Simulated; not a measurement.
# Ga2Mo2, r2SCAN: a self-consistent calculation at fixed positions

Program: an electronic-structure code (development build), plane waves with its own PAW datasets. The cell is a known structure type with other elements put in, at an estimated volume. It was generated, and needn't be a real material.

## Input

Lengths are in Å, energies in eV and positions fractional. Keys for the starting density, mixing and convergence are left out.

```yaml
crystal:
  lattice:
    - [0.0, 3.342021, 0.0]
    - [3.342021, 0.0, 0.0]
    - [1.671011, 1.671011, -5.654432]
  atoms:
    - { symbol: Ga, position: [0.416, 0.416, 0.168] }
    - { symbol: Ga, position: [0.166, 0.666, 0.668] }
    - { symbol: Mo, position: [0.0, 0.0, 0.0] }
    - { symbol: Mo, position: [0.75, 0.25, 0.5] }
kpoints:
  mp_grid: { grid: [6, 6, 3], shift: [0.5, 0.5, 0.0] }
magnetization:
  spin_polarized: false
scf:
  occupations: { method: cold, width: 0.0198 }
  lower_state_search: "off"
hamiltonian:
  pseudopotentials: { kind: paw }
  xc: r2scan
basis:
  ecutwfc: 500
```

## Result

- Free energy: -17513.8559 eV per cell, -4378.4640 eV per atom (its zero depends on the PAW datasets)
- Energy extrapolated to zero smearing: -17513.8558 eV per cell
- Valence electrons: 54
- k-points at the start of the run: 33
- Spin: not polarised

Electrons near each atom are the smooth valence density's integral over a sphere (radii in Å: Ga 1.40, Mo 1.40). The spheres may overlap, only waves up to 11 Å⁻¹ are summed, and the values aren't ionic charges.

| Atom | Electrons |
|---|---|
| Ga 1 | 12.64 |
| Ga 2 | 12.64 |
| Mo 3 | 12.74 |
| Mo 4 | 12.74 |

Long-wave Fourier components of the smooth valence density, as its integral over the cell times exp(-iG·r), in electrons:

| h k l | d, Å | Re | Im |
|---|---|---|---|
| 0 1 0 | 3.205 | -4.71 | -4.83 |
| 1 0 0 | 3.205 | 4.83 | -4.71 |
| 0 1 1 | 3.205 | -4.71 | 4.83 |
| 1 0 1 | 3.205 | 4.83 | 4.71 |
| 0 0 2 | 2.827 | 5.36 | -15.1 |
| 0 1 2 | 2.501 | 14.4 | 1.86 |
| 0 1 -1 | 2.501 | 14.4 | -1.86 |
| 1 0 2 | 2.501 | -1.86 | 14.4 |
| 1 0 -1 | 2.501 | -1.86 | -14.4 |
| 1 1 0 | 2.180 | 17.2 | 12.8 |
| 1 1 2 | 2.180 | 17.2 | -12.8 |
| 1 -1 1 | 2.180 | 17.2 | -12.8 |
| 1 -1 -1 | 2.180 | 17.2 | 12.8 |
| 0 1 3 | 1.873 | 6.41 | 12.7 |

This state isn't known to be the ground state.
